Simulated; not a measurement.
# UTi2O6, a composed functional: a self-consistent calculation at fixed positions

Program: an electronic-structure code (development build), plane waves with its own PAW datasets. The cell matches entry 9004165 of the Crystallography Open Database, at 1.020 times its volume per atom.

## Input

Lengths are in Å, energies in eV and positions fractional. Keys for the starting density, mixing and convergence are left out.

```yaml
crystal:
  lattice:
    - [0.0, 3.794959, 0.0]
    - [4.939024, -1.897479, 0.0]
    - [-1.563648, 1.897479, -6.100122]
  atoms:
    - { symbol: U, position: [0.0, 0.0, 0.0] }
    - { symbol: Ti, position: [0.82356, 0.25605, 0.60893] }
    - { symbol: Ti, position: [0.17644, 0.74395, 0.39107] }
    - { symbol: O, position: [0.97718, 0.64608, 0.69172] }
    - { symbol: O, position: [0.02282, 0.35392, 0.30828] }
    - { symbol: O, position: [0.65272, 0.20014, 0.8947] }
    - { symbol: O, position: [0.34728, 0.79986, 0.1053] }
    - { symbol: O, position: [0.28053, 0.15575, 0.59469] }
    - { symbol: O, position: [0.71947, 0.84425, 0.40531] }
kpoints:
  mp_grid: { grid: [5, 4, 3], shift: [0.5, 0.5, 0.5] }
magnetization:
  spin_polarized: false
scf:
  occupations: { method: fermi_dirac }
  lower_state_search: "off"
hamiltonian:
  pseudopotentials: { kind: paw }
  xc: { exchange: rpw86, correlation: lyp }
basis:
  ecutwfc: 420
```

## Result

- Free energy: -22671.8966 eV per cell, -2519.0996 eV per atom (its zero depends on the PAW datasets)
- Energy extrapolated to zero smearing: -22671.6828 eV per cell
- Valence electrons: 74
- k-points at the start of the run: 30
- Spin: not polarised

Electrons near each atom are the smooth valence density's integral over a sphere (radii in Å: U 1.40, Ti 1.40, O 0.95). The spheres may overlap, only waves up to 11 Å⁻¹ are summed, and the values aren't ionic charges.

| Atom | Electrons |
|---|---|
| U 1 | 10.85 |
| Ti 2 | 11.94 |
| Ti 3 | 11.94 |
| O 4 | 5.78 |
| O 5 | 5.78 |
| O 6 | 5.76 |
| O 7 | 5.76 |
| O 8 | 5.77 |
| O 9 | 5.77 |

Long-wave Fourier components of the smooth valence density, as the integral over the cell of the density times exp(-iG·r), in electrons:

| h k l | d, Å | Re | Im |
|---|---|---|---|
| 0 0 1 | 6.100 | -9.64 | 0.00 |
| 0 1 0 | 4.784 | 11.2 | 0.00 |
| 0 1 -1 | 4.322 | -5.60 | 0.00 |
| 1 0 0 | 3.475 | 15.9 | 0.00 |
| 1 -1 1 | 3.475 | 15.9 | 0.00 |
| 0 1 1 | 3.379 | 19.7 | 0.00 |
| 1 0 1 | 3.309 | -14.8 | 0.00 |
| 1 -1 0 | 3.309 | -14.8 | 0.00 |
| 0 0 2 | 3.050 | 7.32 | 0.00 |
| 0 1 -2 | 2.922 | 19.4 | 0.00 |
| 1 0 -1 | 2.794 | 2.97 | 0.00 |
| 1 -1 2 | 2.794 | 2.97 | 0.00 |
| 1 0 2 | 2.552 | -4.42 | 0.00 |
| 1 -1 -1 | 2.552 | -4.42 | 0.00 |

This state isn't known to be the ground state.
